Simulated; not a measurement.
# Sc4Tl4Sb4, a composed functional: a self-consistent calculation at fixed positions

Program: an electronic-structure code (development build), plane waves with its own PAW datasets. The cell is a known structure type with other elements put in, at an estimated volume. It was generated, and needn't be a real material.

## Input

Lengths are in Å, energies in eV and positions fractional. Keys for the starting density, mixing and convergence are left out.

```yaml
crystal:
  lattice:
    - [8.131907, 0.0, 0.0]
    - [0.0, 4.858061, 0.0]
    - [0.0, 0.0, 8.467049]
  atoms:
    - { symbol: Sc, position: [0.8427, 0.75, 0.4136] }
    - { symbol: Sc, position: [0.6573, 0.25, 0.9136] }
    - { symbol: Sc, position: [0.3427, 0.75, 0.0864] }
    - { symbol: Sc, position: [0.1573, 0.25, 0.5864] }
    - { symbol: Tl, position: [0.4952, 0.75, 0.6724] }
    - { symbol: Tl, position: [0.0048, 0.25, 0.1724] }
    - { symbol: Tl, position: [0.9952, 0.75, 0.8276] }
    - { symbol: Tl, position: [0.5048, 0.25, 0.3276] }
    - { symbol: Sb, position: [0.6963, 0.75, 0.0987] }
    - { symbol: Sb, position: [0.8037, 0.25, 0.5987] }
    - { symbol: Sb, position: [0.1963, 0.75, 0.4013] }
    - { symbol: Sb, position: [0.3037, 0.25, 0.9013] }
kpoints:
  mp_grid: { grid: [3, 4, 2], shift: [0.5, 0.0, 0.0] }
magnetization:
  spin_polarized: false
scf:
  occupations: { method: methfessel_paxton, width: 0.1012 }
  lower_state_search: "off"
hamiltonian:
  pseudopotentials: { kind: paw }
  xc: { exchange: r2scan, correlation: pbesol }
basis:
  ecutwfc: 500
```

## Result

- Free energy: -80506.8318 eV per cell, -6708.9026 eV per atom (its zero depends on the PAW datasets)
- Energy extrapolated to zero smearing: -80506.8287 eV per cell
- Valence electrons: 156
- k-points at the start of the run: 12
- Spin: not polarised

Electrons near each atom are the smooth valence density's integral over a sphere (radii in Å: Sc 1.40, Tl 1.40, Sb 1.40). The spheres may overlap, only waves up to 11 Å⁻¹ are summed, and the values aren't ionic charges.

| Atom | Electrons |
|---|---|
| Sc 1 | 9.42 |
| Sc 2 | 9.42 |
| Sc 3 | 9.42 |
| Sc 4 | 9.42 |
| Tl 5 | 11.24 |
| Tl 6 | 11.24 |
| Tl 7 | 11.24 |
| Tl 8 | 11.24 |
| Sb 9 | 13.29 |
| Sb 10 | 13.29 |
| Sb 11 | 13.29 |
| Sb 12 | 13.29 |

Long-wave Fourier components of the smooth valence density, as its integral over the cell times exp(-iG·r), in electrons:

| h k l | d, Å | Re | Im |
|---|---|---|---|
| 1 0 1 | 5.865 | -10.9 | 0.00 |
| 1 0 -1 | 5.865 | -10.9 | 0.00 |
| 0 0 2 | 4.234 | 8.83 | 0.00 |
| 0 1 1 | 4.214 | 10.1 | 0.00 |
| 0 1 -1 | 4.214 | -10.1 | 0.00 |
| 2 0 0 | 4.066 | -10.6 | 0.00 |
| 1 0 2 | 3.755 | 15.1 | 0.00 |
| 1 0 -2 | 3.755 | -15.1 | 0.00 |
| 1 1 1 | 3.741 | -11.8 | 0.00 |
| 1 1 -1 | 3.741 | -11.8 | 0.00 |
| 1 -1 1 | 3.741 | 11.8 | 0.00 |
| 1 -1 -1 | 3.741 | 11.8 | 0.00 |
| 2 0 1 | 3.665 | -3.02 | 0.00 |
| 2 0 -1 | 3.665 | 3.02 | 0.00 |

This state isn't known to be the ground state.
